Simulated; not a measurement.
# Nb2Cr4Al2Sb2, a composed functional +U: a self-consistent calculation at fixed positions

Program: an electronic-structure code (development build), plane waves with its own PAW datasets. The cell is a stack of two films. It was generated, and needn't be a real material.

## Input

Lengths are in Å, energies in eV and positions fractional. Keys for the starting density, mixing and convergence are left out.

```yaml
crystal:
  lattice:
    - [4.756632, -0.06272, 0.045669]
    - [-2.432633, 4.250484, -0.007653]
    - [0.110585, 0.042449, 11.206993]
  atoms:
    - { symbol: Nb, position: [0.48166, 0.353814, 0.240622] }
    - { symbol: Nb, position: [0.783602, 0.042344, 0.334631] }
    - { symbol: Cr, position: [0.990482, 0.343541, 0.073539] }
    - { symbol: Cr, position: [0.142966, 0.706486, 0.281685] }
    - { symbol: Cr, position: [0.956087, 0.860738, 0.088011] }
    - { symbol: Cr, position: [0.444607, 0.8471, 0.072555] }
    - { symbol: Al, position: [0.966201, 0.338535, 0.510122] }
    - { symbol: Al, position: [0.316317, 0.004194, 0.788256] }
    - { symbol: Sb, position: [0.29432, 0.008845, 0.581152] }
    - { symbol: Sb, position: [0.652151, 0.667846, 0.8577] }
kpoints:
  mp_grid: { grid: [5, 4, 2], shift: [0.5, 0.0, 0.0] }
magnetization:
  spin_polarized: false
scf:
  occupations: { method: gaussian, width: 0.0624 }
  lower_state_search: "off"
hamiltonian:
  pseudopotentials: { kind: paw }
  xc: { exchange: r2scan, correlation: pbesol }
  hubbard:
    projectors: all-electron-ortho-atomic
    sites:
      - { species: Cr, l: d, u_eff: 3.19 }
      - { species: Nb, l: d, u_eff: 0.51 }
basis:
  ecutwfc: 500
```

## Result

- Free energy: -36764.2095 eV per cell, -3676.4210 eV per atom (its zero depends on the PAW datasets)
- Energy extrapolated to zero smearing: -36764.2052 eV per cell
- Valence electrons: 118
- k-points at the start of the run: 22
- Spin: not polarised

Electrons near each atom are the smooth valence density's integral over a sphere (radii in Å: Nb 1.40, Cr 1.40, Al 1.40, Sb 1.40). The spheres may overlap, only waves up to 11 Å⁻¹ are summed, and the values aren't ionic charges.

| Atom | Electrons |
|---|---|
| Nb 1 | 11.20 |
| Nb 2 | 11.38 |
| Cr 3 | 13.47 |
| Cr 4 | 13.39 |
| Cr 5 | 13.64 |
| Cr 6 | 13.57 |
| Al 7 | 2.10 |
| Al 8 | 2.03 |
| Sb 9 | 13.24 |
| Sb 10 | 13.10 |

Eigenvalues of the Hubbard occupation matrices (for one spin):

- Nb 1 4d: 0.26 0.41 0.43 0.48 0.51
- Nb 2 4d: 0.32 0.37 0.42 0.51 0.60
- Cr 3 3d: 0.12 0.17 0.63 0.80 0.83
- Cr 4 3d: 0.17 0.18 0.63 0.76 0.80
- Cr 5 3d: 0.15 0.32 0.57 0.73 0.82
- Cr 6 3d: 0.17 0.26 0.44 0.83 0.87

Long-wave Fourier components of the smooth valence density, as its integral over the cell times exp(-iG·r), in electrons:

| h k l | d, Å | Re | Im |
|---|---|---|---|
| 0 0 1 | 11.205 | 22.0 | -34.4 |
| 0 0 2 | 5.603 | -2.58 | -15.6 |
| 0 1 0 | 4.218 | 13.9 | 17.6 |
| 1 -1 0 | 4.189 | -3.88 | -2.77 |
| 1 0 0 | 4.096 | 2.60 | -3.49 |
| 0 1 1 | 3.958 | -11.0 | 12.5 |
| 1 -1 1 | 3.941 | 11.7 | 26.3 |
| 0 1 -1 | 3.938 | -8.34 | 13.8 |
| 1 -1 -1 | 3.907 | 0.11 | -0.24 |
| 1 0 1 | 3.873 | 1.45 | -1.14 |
| 1 0 -1 | 3.822 | 6.92 | 23.1 |
| 0 0 3 | 3.735 | 4.52 | -0.23 |
| 0 1 2 | 3.382 | 7.09 | -14.0 |
| 1 -1 2 | 3.377 | -13.5 | 17.6 |

This state isn't known to be the ground state.
